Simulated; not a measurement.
# O6Mn2C2, r2SCAN: a self-consistent calculation at fixed positions

Program: an electronic-structure code (development build), plane waves with its own PAW datasets. The cell is a known structure type with other elements put in, at an estimated volume. It was generated, and needn't be a real material.

## Input

Lengths are in Å, energies in eV and positions fractional. Keys for the starting density, mixing and convergence are left out.

```yaml
crystal:
  lattice:
    - [4.44399049, 0.0, 0.0]
    - [0.0, 7.42820113, 0.0]
    - [0.0, 0.0, 2.74198096]
  atoms:
    - { symbol: O, position: [0.2672, 0.0753, 0.5] }
    - { symbol: O, position: [0.7328, 0.9247, 0.5] }
    - { symbol: O, position: [0.2672, 0.4247, 0.5] }
    - { symbol: O, position: [0.7328, 0.5753, 0.5] }
    - { symbol: Mn, position: [0.5, 0.0, 0.0] }
    - { symbol: Mn, position: [0.5, 0.5, 0.0] }
    - { symbol: C, position: [0.0515, 0.25, 0.5] }
    - { symbol: C, position: [0.9485, 0.75, 0.5] }
    - { symbol: O, position: [0.8425, 0.25, 0.0] }
    - { symbol: O, position: [0.1575, 0.75, 0.0] }
kpoints:
  mp_grid: { grid: [4, 3, 7], shift: [0.5, 0.0, 0.5] }
magnetization:
  spin_polarized: false
scf:
  occupations: { method: methfessel_paxton, width: 0.0163 }
  lower_state_search: "off"
hamiltonian:
  pseudopotentials: { kind: paw }
  xc: r2scan
basis:
  ecutwfc: 500
```

## Result

- Free energy: -11708.8510 eV per cell, -1170.8851 eV per atom (its zero depends on the PAW datasets)
- Energy extrapolated to zero smearing: -11708.8510 eV per cell
- Valence electrons: 74
- k-points at the start of the run: 16
- Spin: not polarised

Electrons near each atom are the smooth valence density's integral over a sphere (radii in Å: O 0.95, Mn 1.40, C 1.06). The spheres may overlap, only waves up to 11 Å⁻¹ are summed, and the values aren't ionic charges.

| Atom | Electrons |
|---|---|
| O 1 | 5.83 |
| O 2 | 5.83 |
| O 3 | 5.83 |
| O 4 | 5.83 |
| Mn 5 | 16.11 |
| Mn 6 | 16.11 |
| C 7 | 3.73 |
| C 8 | 3.73 |
| O 9 | 5.60 |
| O 10 | 5.60 |

Long-wave Fourier components of the smooth valence density, as its integral over the cell times exp(-iG·r), in electrons:

| h k l | d, Å | Re | Im |
|---|---|---|---|
| 1 0 0 | 4.444 | -16.0 | 0.00 |
| 1 1 0 | 3.814 | -2.42 | 0.00 |
| 1 -1 0 | 3.814 | 2.42 | 0.00 |
| 0 2 0 | 3.714 | 20.1 | 0.00 |
| 1 2 0 | 2.850 | -29.2 | 0.00 |
| 1 -2 0 | 2.850 | -29.2 | 0.00 |
| 0 0 1 | 2.742 | 7.53 | 0.00 |
| 1 0 1 | 2.333 | -14.6 | 0.00 |
| 1 0 -1 | 2.333 | -14.6 | 0.00 |
| 1 1 1 | 2.226 | 12.7 | 0.00 |
| 1 1 -1 | 2.226 | 12.7 | 0.00 |
| 1 -1 1 | 2.226 | -12.7 | 0.00 |
| 1 -1 -1 | 2.226 | -12.7 | 0.00 |
| 2 0 0 | 2.222 | 2.82 | 0.00 |

This state isn't known to be the ground state.
